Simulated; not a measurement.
# Cr2F11Rb2Cs, r2SCAN: a self-consistent calculation at fixed positions

Program: an electronic-structure code (development build), plane waves with its own PAW datasets. The cell is a known structure type with other elements put in, then strained and with its atoms displaced. It was generated, and needn't be a real material.

## Input

Lengths are in Å, energies in eV and positions fractional. Keys for the starting density, mixing and convergence are left out.

```yaml
crystal:
  lattice:
    - [-0.125699, 6.15926, 0.052462]
    - [6.119184, -0.125699, -0.043567]
    - [3.051057, 2.951377, -7.80012]
  atoms:
    - { symbol: Cr, position: [0.603745, 0.629513, 0.738906] }
    - { symbol: Cr, position: [0.346069, 0.363222, 0.26401] }
    - { symbol: F, position: [0.584216, 0.600639, 0.278207] }
    - { symbol: F, position: [0.5711, 0.184145, 0.287585] }
    - { symbol: F, position: [0.17523, 0.117437, 0.266239] }
    - { symbol: F, position: [0.15072, 0.600703, 0.257059] }
    - { symbol: F, position: [0.400994, 0.856871, 0.753092] }
    - { symbol: F, position: [0.437499, 0.438151, 0.728159] }
    - { symbol: F, position: [0.85308, 0.426884, 0.721758] }
    - { symbol: F, position: [0.858376, 0.906198, 0.696812] }
    - { symbol: F, position: [0.30016, 0.276645, 0.475147] }
    - { symbol: F, position: [0.702781, 0.739002, 0.51813] }
    - { symbol: F, position: [0.536687, 0.502921, 0.010397] }
    - { symbol: Rb, position: [0.70903, 0.196721, 0.532108] }
    - { symbol: Rb, position: [0.233466, 0.746898, 0.516633] }
    - { symbol: Cs, position: [0.961977, 0.013612, 0.017546] }
kpoints:
  mp_grid: { grid: [3, 3, 3], shift: [0.0, 0.5, 0.5] }
magnetization:
  spin_polarized: false
scf:
  occupations: { method: fermi_dirac }
  lower_state_search: "off"
hamiltonian:
  pseudopotentials: { kind: paw }
  xc: r2scan
basis:
  ecutwfc: 500
```

## Result

- Free energy: -27923.6640 eV per cell, -1745.2290 eV per atom (its zero depends on the PAW datasets)
- Energy extrapolated to zero smearing: -27923.3207 eV per cell
- Valence electrons: 132
- k-points at the start of the run: 14
- Spin: not polarised

Electrons near each atom are the smooth valence density's integral over a sphere (radii in Å: Cr 1.40, F 0.96, Rb 1.40, Cs 1.40). The spheres may overlap, only waves up to 11 Å⁻¹ are summed, and the values aren't ionic charges.

| Atom | Electrons |
|---|---|
| Cr 1 | 15.34 |
| Cr 2 | 14.90 |
| F 3 | 6.68 |
| F 4 | 6.74 |
| F 5 | 6.73 |
| F 6 | 6.68 |
| F 7 | 6.71 |
| F 8 | 6.88 |
| F 9 | 6.69 |
| F 10 | 6.71 |
| F 11 | 6.78 |
| F 12 | 6.76 |
| F 13 | 6.69 |
| Rb 14 | 7.57 |
| Rb 15 | 7.50 |
| Cs 16 | 6.67 |

Long-wave Fourier components of the smooth valence density, as its integral over the cell times exp(-iG·r), in electrons:

| h k l | d, Å | Re | Im |
|---|---|---|---|
| 0 0 1 | 7.803 | -24.8 | 0.57 |
| 1 0 0 | 5.758 | -29.7 | -0.47 |
| 0 1 1 | 5.720 | -24.1 | 0.56 |
| 1 0 1 | 5.694 | -21.5 | -1.13 |
| 0 1 0 | 5.667 | -21.2 | 0.61 |
| 1 -1 0 | 4.429 | 35.0 | 0.73 |
| 1 1 1 | 4.252 | 34.8 | -0.28 |
| 1 0 -1 | 4.006 | 29.9 | 1.81 |
| 0 1 2 | 3.989 | 25.2 | -1.04 |
| 1 0 2 | 3.941 | 26.1 | 1.08 |
| 0 1 -1 | 3.936 | 21.6 | -0.59 |
| 0 0 2 | 3.902 | -33.8 | -4.92 |
| 1 -1 -1 | 3.888 | 10.4 | 4.34 |
| 1 -1 1 | 3.817 | 0.08 | -3.60 |

This state isn't known to be the ground state.
